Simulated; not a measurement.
# CoF6, PBE: a self-consistent calculation at fixed positions

Program: an electronic-structure code (development build), plane waves with its own PAW datasets. The system is an isolated atom, molecule or cluster in a periodic box.

## Input

Lengths are in Å, energies in eV and positions fractional. Keys for the starting density, mixing and convergence are left out.

```yaml
crystal:
  lattice:
    - [13.070198, 0.0, 0.0]
    - [0.0, 13.070198, 0.0]
    - [0.0, 0.0, 13.070198]
  atoms:
    - { symbol: Co, position: [0.5, 0.5, 0.5], spin: 3 }
    - { symbol: F, position: [0.635598976, 0.5, 0.5] }
    - { symbol: F, position: [0.5, 0.635598976, 0.5] }
    - { symbol: F, position: [0.364401024, 0.5, 0.5] }
    - { symbol: F, position: [0.5, 0.364401024, 0.5] }
    - { symbol: F, position: [0.5, 0.5, 0.635598976] }
    - { symbol: F, position: [0.5, 0.5, 0.364401024] }
kpoints:
  mp_grid: { grid: [1, 1, 1], shift: [0.0, 0.0, 0.0] }
magnetization:
  spin_polarized: true
scf:
  occupations: { method: cold, width: 0.0917 }
hamiltonian:
  pseudopotentials: { kind: paw }
  xc: pbe
basis:
  ecutwfc: 420
```

## Result

- Free energy: -9967.8740 eV per cell, -1423.9820 eV per atom (its zero depends on the PAW datasets)
- Energy extrapolated to zero smearing: -9967.8740 eV per cell
- Valence electrons: 59
- k-points at the start of the run: 1
- Spin: collinear
- Total spin moment of the cell: about 3.0 μB

Electrons near each atom are the smooth valence density's integral over a sphere (radii in Å: Co 1.39, F 0.96). The spheres may overlap, only waves up to 11 Å⁻¹ are summed, and the values aren't ionic charges. The spin moments are the program's own, from other spheres that don't overlap.

| Atom | Electrons | Spin moment, μB |
|---|---|---|
| Co 1 | 18.94 | 1.69 |
| F 2 | 6.56 | 0.17 |
| F 3 | 6.56 | 0.17 |
| F 4 | 6.56 | 0.17 |
| F 5 | 6.56 | 0.17 |
| F 6 | 6.56 | 0.17 |
| F 7 | 6.56 | 0.17 |

Long-wave Fourier components of the smooth valence density, as its integral over the cell times exp(-iG·r), in electrons:

| h k l | d, Å | Re | Im |
|---|---|---|---|
| 0 0 1 | 13.070 | -53.2 | 0.00 |
| 0 1 0 | 13.070 | -53.2 | 0.00 |
| 1 0 0 | 13.070 | -53.2 | 0.00 |
| 0 1 1 | 9.242 | 47.7 | 0.00 |
| 0 1 -1 | 9.242 | 47.7 | 0.00 |
| 1 0 1 | 9.242 | 47.7 | 0.00 |
| 1 0 -1 | 9.242 | 47.7 | 0.00 |
| 1 1 0 | 9.242 | 47.7 | 0.00 |
| 1 -1 0 | 9.242 | 47.7 | 0.00 |
| 1 1 1 | 7.546 | -42.2 | 0.00 |
| 1 1 -1 | 7.546 | -42.2 | 0.00 |
| 1 -1 1 | 7.546 | -42.2 | 0.00 |
| 1 -1 -1 | 7.546 | -42.2 | 0.00 |
| 0 0 2 | 6.535 | 40.1 | 0.00 |

This state isn't known to be the ground state.
